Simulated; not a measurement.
# Eu2Ge2Se8Hg2, PBE: a self-consistent calculation at fixed positions

Program: an electronic-structure code (development build), plane waves with its own PAW datasets. The cell is a known structure type with other elements put in, then strained and with its atoms displaced. It was generated, and needn't be a real material.

## Input

Lengths are in Å, energies in eV and positions fractional. Keys for the starting density, mixing and convergence are left out.

```yaml
crystal:
  lattice:
    - [-10.905975, -0.143288, 0.003482]
    - [-0.071892, -5.410168, 3.264625]
    - [0.06973, 5.523118, 3.444484]
  atoms:
    - { symbol: Eu, position: [0.500442, 0.648094, 0.647122] }
    - { symbol: Eu, position: [0.997105, 0.635644, 0.640483] }
    - { symbol: Ge, position: [0.254241, 0.950682, 0.363259] }
    - { symbol: Ge, position: [0.758347, 0.372691, 0.940884] }
    - { symbol: Se, position: [0.261449, 0.337296, 0.465031] }
    - { symbol: Se, position: [0.745235, 0.465782, 0.339259] }
    - { symbol: Se, position: [0.420511, 0.710789, 0.171796] }
    - { symbol: Se, position: [0.573017, 0.158338, 0.712769] }
    - { symbol: Se, position: [0.082495, 0.716291, 0.186506] }
    - { symbol: Se, position: [0.924981, 0.174862, 0.722372] }
    - { symbol: Se, position: [0.750241, 0.750606, 0.937148] }
    - { symbol: Se, position: [0.25026, 0.922206, 0.748845] }
    - { symbol: Hg, position: [0.243834, 0.350387, 0.034254] }
    - { symbol: Hg, position: [0.7504, 0.016434, 0.356893] }
kpoints:
  mp_grid: { grid: [2, 3, 3], shift: [0.0, 0.5, 0.5] }
magnetization:
  spin_polarized: false
scf:
  occupations: { method: fermi_dirac }
  lower_state_search: "off"
hamiltonian:
  pseudopotentials: { kind: paw }
  xc: pbe
basis:
  ecutwfc: 420
```

## Result

- Free energy: -97498.6384 eV per cell, -6964.1885 eV per atom (its zero depends on the PAW datasets)
- Energy extrapolated to zero smearing: -97497.6880 eV per cell
- Valence electrons: 230
- k-points at the start of the run: 10
- Spin: not polarised

Electrons near each atom are the smooth valence density's integral over a sphere (radii in Å: Eu 1.40, Ge 1.40, Se 1.40, Hg 1.40). The spheres may overlap, only waves up to 11 Å⁻¹ are summed, and the values aren't ionic charges.

| Atom | Electrons |
|---|---|
| Eu 1 | 14.64 |
| Eu 2 | 14.63 |
| Ge 3 | 13.20 |
| Ge 4 | 13.09 |
| Se 5 | 15.12 |
| Se 6 | 15.01 |
| Se 7 | 15.01 |
| Se 8 | 14.95 |
| Se 9 | 15.02 |
| Se 10 | 15.05 |
| Se 11 | 15.11 |
| Se 12 | 15.06 |
| Hg 13 | 18.58 |
| Hg 14 | 18.54 |

Long-wave Fourier components of the smooth valence density, as its integral over the cell times exp(-iG·r), in electrons:

| h k l | d, Å | Re | Im |
|---|---|---|---|
| 1 0 0 | 10.903 | -0.71 | -0.82 |
| 0 0 1 | 5.802 | -9.72 | 6.66 |
| 0 1 0 | 5.633 | -8.24 | 9.65 |
| 0 1 -1 | 5.463 | -32.7 | -1.90 |
| 2 0 0 | 5.452 | -55.3 | 2.30 |
| 1 0 -1 | 5.149 | 13.0 | 2.35 |
| 1 0 1 | 5.095 | -9.22 | 2.80 |
| 1 1 0 | 5.034 | 6.15 | -3.89 |
| 1 -1 0 | 4.975 | -9.54 | -1.19 |
| 1 1 -1 | 4.936 | -18.0 | -3.19 |
| 1 -1 1 | 4.834 | 14.6 | -1.11 |
| 2 0 -1 | 3.999 | -11.1 | -37.4 |
| 2 0 1 | 3.948 | -14.4 | 35.8 |
| 2 1 0 | 3.946 | -9.61 | 30.0 |

This state isn't known to be the ground state.
